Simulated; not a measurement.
# Er4Ga4Pt4, r2SCAN: a self-consistent calculation at fixed positions

Program: an electronic-structure code (development build), plane waves with its own PAW datasets. The cell is a known structure type with other elements put in, at an estimated volume. It was generated, and needn't be a real material.

## Input

Lengths are in Å, energies in eV and positions fractional. Keys for the starting density, mixing and convergence are left out.

```yaml
crystal:
  lattice:
    - [7.207796, 0.0, 0.0]
    - [0.0, 4.443671, 0.0]
    - [0.0, 0.0, 7.620158]
  atoms:
    - { symbol: Er, position: [0.0088, 0.25, 0.6911] }
    - { symbol: Er, position: [0.4912, 0.75, 0.1911] }
    - { symbol: Er, position: [0.5088, 0.25, 0.8089] }
    - { symbol: Er, position: [0.9912, 0.75, 0.3089] }
    - { symbol: Ga, position: [0.1704, 0.25, 0.0788] }
    - { symbol: Ga, position: [0.3296, 0.75, 0.5788] }
    - { symbol: Ga, position: [0.6704, 0.25, 0.4212] }
    - { symbol: Ga, position: [0.8296, 0.75, 0.9212] }
    - { symbol: Pt, position: [0.2983, 0.25, 0.4014] }
    - { symbol: Pt, position: [0.2017, 0.75, 0.9014] }
    - { symbol: Pt, position: [0.7983, 0.25, 0.0986] }
    - { symbol: Pt, position: [0.7017, 0.75, 0.5986] }
kpoints:
  mp_grid: { grid: [3, 4, 3], shift: [0.5, 0.5, 0.5] }
magnetization:
  spin_polarized: false
scf:
  occupations: { method: fermi_dirac, width: 0.0134 }
  lower_state_search: standard
hamiltonian:
  pseudopotentials: { kind: paw }
  xc: r2scan
basis:
  ecutwfc: 500
```

## Result

- Free energy: -113707.2594 eV per cell, -9475.6050 eV per atom (its zero depends on the PAW datasets)
- Energy extrapolated to zero smearing: -113707.2098 eV per cell
- Valence electrons: 212
- k-points at the start of the run: 18 (the crystal's symmetry wasn't imposed)
- Spin: not polarised

Electrons near each atom are the smooth valence density's integral over a sphere (radii in Å: Er 1.40, Ga 1.40, Pt 1.40). The spheres may overlap, only waves up to 11 Å⁻¹ are summed, and the values aren't ionic charges.

| Atom | Electrons |
|---|---|
| Er 1 | 19.96 |
| Er 2 | 19.96 |
| Er 3 | 19.96 |
| Er 4 | 19.96 |
| Ga 5 | 12.17 |
| Ga 6 | 12.17 |
| Ga 7 | 12.17 |
| Ga 8 | 12.17 |
| Pt 9 | 17.09 |
| Pt 10 | 17.09 |
| Pt 11 | 17.09 |
| Pt 12 | 17.09 |

Long-wave Fourier components of the smooth valence density, as its integral over the cell times exp(-iG·r), in electrons:

| h k l | d, Å | Re | Im |
|---|---|---|---|
| 1 0 1 | 5.236 | 6.94 | 0.00 |
| 1 0 -1 | 5.236 | 6.94 | 0.00 |
| 0 1 1 | 3.839 | 12.0 | 0.00 |
| 0 1 -1 | 3.839 | -12.0 | 0.00 |
| 0 0 2 | 3.810 | -9.65 | 0.00 |
| 2 0 0 | 3.604 | 0.84 | 0.00 |
| 1 1 1 | 3.388 | 8.93 | 0.00 |
| 1 1 -1 | 3.388 | 8.93 | 0.00 |
| 1 -1 1 | 3.388 | -8.93 | 0.00 |
| 1 -1 -1 | 3.388 | -8.93 | 0.00 |
| 1 0 2 | 3.368 | 12.9 | 0.00 |
| 1 0 -2 | 3.368 | -12.9 | 0.00 |
| 2 0 1 | 3.258 | 6.60 | 0.00 |
| 2 0 -1 | 3.258 | -6.60 | 0.00 |

This state isn't known to be the ground state.
